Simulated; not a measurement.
# MnNaLi2S4, r2SCAN: a self-consistent calculation at fixed positions

Program: an electronic-structure code (development build), plane waves with its own PAW datasets. The cell is a known structure type with other elements put in, at an estimated volume. It was generated, and needn't be a real material.

## Input

Lengths are in Å, energies in eV and positions fractional. Keys for the starting density, mixing and convergence are left out.

```yaml
crystal:
  lattice:
    - [-3.15991618, 3.15991618, 3.75735352]
    - [3.15991618, -3.15991618, 3.75735352]
    - [3.15991618, 3.15991618, -3.75735352]
  atoms:
    - { symbol: Mn, position: [0.0, 0.0, 0.0] }
    - { symbol: Na, position: [0.5, 0.5, 0.0] }
    - { symbol: Li, position: [0.25, 0.75, 0.5] }
    - { symbol: Li, position: [0.75, 0.25, 0.5] }
    - { symbol: S, position: [0.03526, 0.03526, 0.4132] }
    - { symbol: S, position: [0.96474, 0.37794, 0.0] }
    - { symbol: S, position: [0.62206, 0.62206, 0.5868] }
    - { symbol: S, position: [0.37794, 0.96474, 0.0] }
kpoints:
  mp_grid: { grid: [4, 4, 4], shift: [0.0, 0.0, 0.0] }
magnetization:
  spin_polarized: true
scf:
  occupations: { method: fermi_dirac }
hamiltonian:
  pseudopotentials: { kind: paw }
  xc: r2scan
basis:
  ecutwfc: 500
```

## Result

- Free energy: -9433.2578 eV per cell, -1179.1572 eV per atom (its zero depends on the PAW datasets)
- Energy extrapolated to zero smearing: -9433.2387 eV per cell
- Valence electrons: 54
- k-points at the start of the run: 36 (the crystal's symmetry wasn't imposed)
- Spin: collinear
- Total spin moment of the cell: about 2.0 μB

Electrons near each atom are the smooth valence density's integral over a sphere (radii in Å: Mn 1.40, Na 1.40, Li 1.40, S 1.32). The spheres may overlap, only waves up to 11 Å⁻¹ are summed, and the values aren't ionic charges. The spin moments are the program's own, from other spheres that don't overlap.

| Atom | Electrons | Spin moment, μB |
|---|---|---|
| Mn 1 | 14.57 | 2.70 |
| Na 2 | 8.24 | 0.00 |
| Li 3 | 3.08 | 0.01 |
| Li 4 | 3.08 | 0.01 |
| S 5 | 5.32 | -0.16 |
| S 6 | 5.32 | -0.16 |
| S 7 | 5.32 | -0.16 |
| S 8 | 5.32 | -0.16 |

Long-wave Fourier components of the smooth valence density, as its integral over the cell times exp(-iG·r), in electrons:

| h k l | d, Å | Re | Im |
|---|---|---|---|
| 0 1 0 | 4.837 | 7.15 | 0.00 |
| 0 1 -1 | 4.837 | 7.15 | 0.00 |
| 1 0 0 | 4.837 | 7.15 | 0.00 |
| 1 0 -1 | 4.837 | 7.15 | 0.00 |
| 0 0 1 | 4.469 | 16.6 | 0.00 |
| 1 -1 0 | 4.469 | 16.6 | 0.00 |
| 1 1 -1 | 3.757 | 6.66 | 0.00 |
| 1 -1 1 | 3.160 | 11.3 | 0.00 |
| 1 -1 -1 | 3.160 | 11.3 | 0.00 |
| 0 2 -1 | 2.876 | 19.8 | 7.63 |
| 1 1 0 | 2.876 | 19.8 | -7.63 |
| 1 1 -2 | 2.876 | 19.8 | -7.63 |
| 2 0 -1 | 2.876 | 19.8 | 7.63 |
| 0 1 1 | 2.645 | 2.26 | -3.74 |

This state isn't known to be the ground state.
